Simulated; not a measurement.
# S4Cu2Sc2, PBE: a self-consistent calculation at fixed positions

Program: an electronic-structure code (development build), plane waves with its own PAW datasets. The cell is disordered. It was generated, and needn't be a real material.

## Input

Lengths are in Å, energies in eV and positions fractional. Keys for the starting density, mixing and convergence are left out.

```yaml
crystal:
  lattice:
    - [4.996689, -0.891609, 0.234053]
    - [1.033292, 6.099729, -0.379029]
    - [-1.51227, 0.574889, 4.805962]
  atoms:
    - { symbol: S, position: [0.31392, 0.475448, 0.576788] }
    - { symbol: S, position: [0.127797, 0.792315, 0.797625] }
    - { symbol: S, position: [0.602624, 0.709986, 0.954945] }
    - { symbol: S, position: [0.937704, 0.074406, 0.487269] }
    - { symbol: Cu, position: [0.776007, 0.56126, 0.455319] }
    - { symbol: Cu, position: [0.291348, 0.415456, 0.073098] }
    - { symbol: Sc, position: [0.75084, 0.19118, 0.935882] }
    - { symbol: Sc, position: [0.393724, 0.930725, 0.333231] }
kpoints:
  mp_grid: { grid: [4, 3, 4], shift: [0.0, 0.5, 0.0] }
magnetization:
  spin_polarized: false
scf:
  occupations: { method: fermi_dirac }
  lower_state_search: "off"
hamiltonian:
  pseudopotentials: { kind: paw }
  xc: pbe
basis:
  ecutwfc: 420
```

## Result

- Free energy: -21131.1259 eV per cell, -2641.3907 eV per atom (its zero depends on the PAW datasets)
- Energy extrapolated to zero smearing: -21131.0421 eV per cell
- Valence electrons: 84
- k-points at the start of the run: 26
- Spin: not polarised

Electrons near each atom are the smooth valence density's integral over a sphere (radii in Å: S 1.32, Cu 1.40, Sc 1.40). The spheres may overlap, only waves up to 11 Å⁻¹ are summed, and the values aren't ionic charges.

| Atom | Electrons |
|---|---|
| S 1 | 5.25 |
| S 2 | 5.30 |
| S 3 | 5.29 |
| S 4 | 5.31 |
| Cu 5 | 18.20 |
| Cu 6 | 18.32 |
| Sc 7 | 9.27 |
| Sc 8 | 9.33 |

Long-wave Fourier components of the smooth valence density, as the integral over the cell of the density times exp(-iG·r), in electrons:

| h k l | d, Å | Re | Im |
|---|---|---|---|
| 0 1 0 | 6.198 | -20.2 | -0.60 |
| 1 0 0 | 4.893 | -6.34 | 0.70 |
| 0 0 1 | 4.883 | -0.28 | -9.30 |
| 1 0 -1 | 4.044 | -1.61 | -24.1 |
| 1 -1 0 | 3.861 | 6.03 | 1.70 |
| 0 1 1 | 3.837 | -0.21 | -10.4 |
| 0 1 -1 | 3.834 | 1.04 | -18.6 |
| 1 1 0 | 3.820 | -2.88 | -0.62 |
| 1 -1 -1 | 3.402 | 3.05 | 26.0 |
| 1 1 -1 | 3.372 | 12.5 | 14.6 |
| 0 2 0 | 3.099 | 16.5 | 1.87 |
| 1 0 1 | 3.068 | -11.7 | -10.8 |
| 1 -1 1 | 2.756 | 1.97 | 19.2 |
| 1 1 1 | 2.742 | 2.87 | 34.3 |

This state isn't known to be the ground state.
